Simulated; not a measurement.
# Rb3NaS2O8, r2SCAN: a self-consistent calculation at fixed positions

Program: an electronic-structure code (development build), plane waves with its own PAW datasets. The cell is a known structure type with other elements put in, at an estimated volume. It was generated, and needn't be a real material.

## Input

Lengths are in Å, energies in eV and positions fractional. Keys for the starting density, mixing and convergence are left out.

```yaml
crystal:
  lattice:
    - [2.911357, 5.042617, 0.0]
    - [-2.911357, 5.042617, 0.0]
    - [0.0, 0.0, 7.492512]
  atoms:
    - { symbol: Rb, position: [0.0, 0.0, 0.0] }
    - { symbol: Na, position: [0.0, 0.0, 0.5] }
    - { symbol: Rb, position: [0.66667, 0.66666, 0.6831] }
    - { symbol: Rb, position: [0.33333, 0.33334, 0.3169] }
    - { symbol: S, position: [0.66667, 0.66666, 0.2338] }
    - { symbol: S, position: [0.33333, 0.33334, 0.7662] }
    - { symbol: O, position: [0.66667, 0.66666, 0.0316] }
    - { symbol: O, position: [0.33333, 0.33334, 0.9684] }
    - { symbol: O, position: [0.8073, 0.3854, 0.3018] }
    - { symbol: O, position: [0.8073, 0.8073, 0.3018] }
    - { symbol: O, position: [0.3854, 0.8073, 0.3018] }
    - { symbol: O, position: [0.1927, 0.6146, 0.6982] }
    - { symbol: O, position: [0.6146, 0.1927, 0.6982] }
    - { symbol: O, position: [0.1927, 0.1927, 0.6982] }
kpoints:
  mp_grid: { grid: [4, 4, 3], shift: [0.0, 0.0, 0.5] }
magnetization:
  spin_polarized: false
scf:
  occupations: { method: fermi_dirac, width: 0.0317 }
  lower_state_search: "off"
hamiltonian:
  pseudopotentials: { kind: paw }
  xc: r2scan
basis:
  ecutwfc: 500
```

## Result

- Free energy: -17690.0881 eV per cell, -1263.5777 eV per atom (its zero depends on the PAW datasets)
- Energy extrapolated to zero smearing: -17690.0881 eV per cell
- Valence electrons: 96
- k-points at the start of the run: 9
- Spin: not polarised

Electrons near each atom are the smooth valence density's integral over a sphere (radii in Å: Rb 1.40, Na 1.40, S 1.32, O 0.95). The spheres may overlap, only waves up to 11 Å⁻¹ are summed, and the values aren't ionic charges.

| Atom | Electrons |
|---|---|
| Rb 1 | 7.46 |
| Na 2 | 8.26 |
| Rb 3 | 7.51 |
| Rb 4 | 7.51 |
| S 5 | 9.60 |
| S 6 | 9.60 |
| O 7 | 5.90 |
| O 8 | 5.90 |
| O 9 | 5.93 |
| O 10 | 5.93 |
| O 11 | 5.93 |
| O 12 | 5.93 |
| O 13 | 5.93 |
| O 14 | 5.93 |

Long-wave Fourier components of the smooth valence density, as its integral over the cell times exp(-iG·r), in electrons:

| h k l | d, Å | Re | Im |
|---|---|---|---|
| 0 0 1 | 7.492 | -5.61 | 0.00 |
| 1 1 0 | 5.043 | -2.35 | 0.00 |
| 0 1 0 | 5.043 | -2.35 | 0.00 |
| 1 0 0 | 5.043 | -2.35 | 0.00 |
| 1 1 1 | 4.183 | -15.2 | 0.00 |
| 1 1 -1 | 4.183 | 6.04 | 0.00 |
| 0 1 1 | 4.183 | 6.04 | 0.00 |
| 0 1 -1 | 4.183 | -15.2 | 0.00 |
| 1 0 1 | 4.183 | 6.04 | 0.00 |
| 1 0 -1 | 4.183 | -15.2 | 0.00 |
| 0 0 2 | 3.746 | -15.3 | 0.00 |
| 0 1 2 | 3.007 | 14.5 | 0.00 |
| 0 1 -2 | 3.007 | 9.32 | 0.00 |
| 1 1 2 | 3.007 | 9.32 | 0.00 |

This state isn't known to be the ground state.
